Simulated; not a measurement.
# AuSr2DyN, PBE: a self-consistent calculation at fixed positions

Program: an electronic-structure code (development build), plane waves with its own PAW datasets. The cell is a crystal's, with a point defect. It was generated, and needn't be a real material.

## Input

Lengths are in Å, energies in eV and positions fractional. Keys for the starting density, mixing and convergence are left out.

```yaml
crystal:
  lattice:
    - [4.974918, -0.016185, 0.049973]
    - [-0.016185, 4.79431, 0.013507]
    - [0.049973, 0.013507, 4.847524]
  atoms:
    - { symbol: Au, position: [0.991054, 0.063726, 0.029538] }
    - { symbol: Sr, position: [0.025899, 0.44403, 0.522156] }
    - { symbol: Sr, position: [0.559025, 0.019306, 0.48361] }
    - { symbol: Dy, position: [0.52339, 0.489926, 0.9879] }
    - { symbol: "N", position: [0.457083, 0.47298, 0.474863] }
kpoints:
  mp_grid: { grid: [4, 4, 4], shift: [0.0, 0.5, 0.0] }
magnetization:
  spin_polarized: false
scf:
  occupations: { method: fermi_dirac }
  lower_state_search: "off"
hamiltonian:
  pseudopotentials: { kind: paw }
  xc: pbe
basis:
  ecutwfc: 420
```

## Result

- Free energy: -31225.5247 eV per cell, -6245.1049 eV per atom (its zero depends on the PAW datasets)
- Energy extrapolated to zero smearing: -31225.1023 eV per cell
- Valence electrons: 64
- k-points at the start of the run: 32
- Spin: not polarised

Electrons near each atom are the smooth valence density's integral over a sphere (radii in Å: Au 1.40, Sr 1.40, Dy 1.40, N 1.02). The spheres may overlap, only waves up to 11 Å⁻¹ are summed, and the values aren't ionic charges.

| Atom | Electrons |
|---|---|
| Au 1 | 17.84 |
| Sr 2 | 8.36 |
| Sr 3 | 8.30 |
| Dy 4 | 17.95 |
| N 5 | 4.89 |

Long-wave Fourier components of the smooth valence density, as its integral over the cell times exp(-iG·r), in electrons:

| h k l | d, Å | Re | Im |
|---|---|---|---|
| 1 0 0 | 4.974 | -4.43 | 3.51 |
| 0 0 1 | 4.847 | 13.1 | -2.16 |
| 0 1 0 | 4.794 | -5.89 | -11.2 |
| 1 0 1 | 3.507 | 2.90 | 1.14 |
| 1 -1 0 | 3.463 | 19.3 | 7.33 |
| 1 1 0 | 3.440 | 19.6 | -2.34 |
| 1 0 -1 | 3.437 | 2.55 | 4.33 |
| 0 1 1 | 3.418 | 0.82 | -6.64 |
| 0 1 -1 | 3.399 | 2.41 | 1.12 |
| 1 -1 1 | 2.831 | 27.1 | -2.77 |
| 1 1 1 | 2.830 | 27.2 | -9.00 |
| 1 -1 -1 | 2.805 | 25.0 | 0.33 |
| 1 1 -1 | 2.782 | 26.9 | -5.55 |
| 2 0 0 | 2.487 | 28.6 | -4.09 |

This state isn't known to be the ground state.
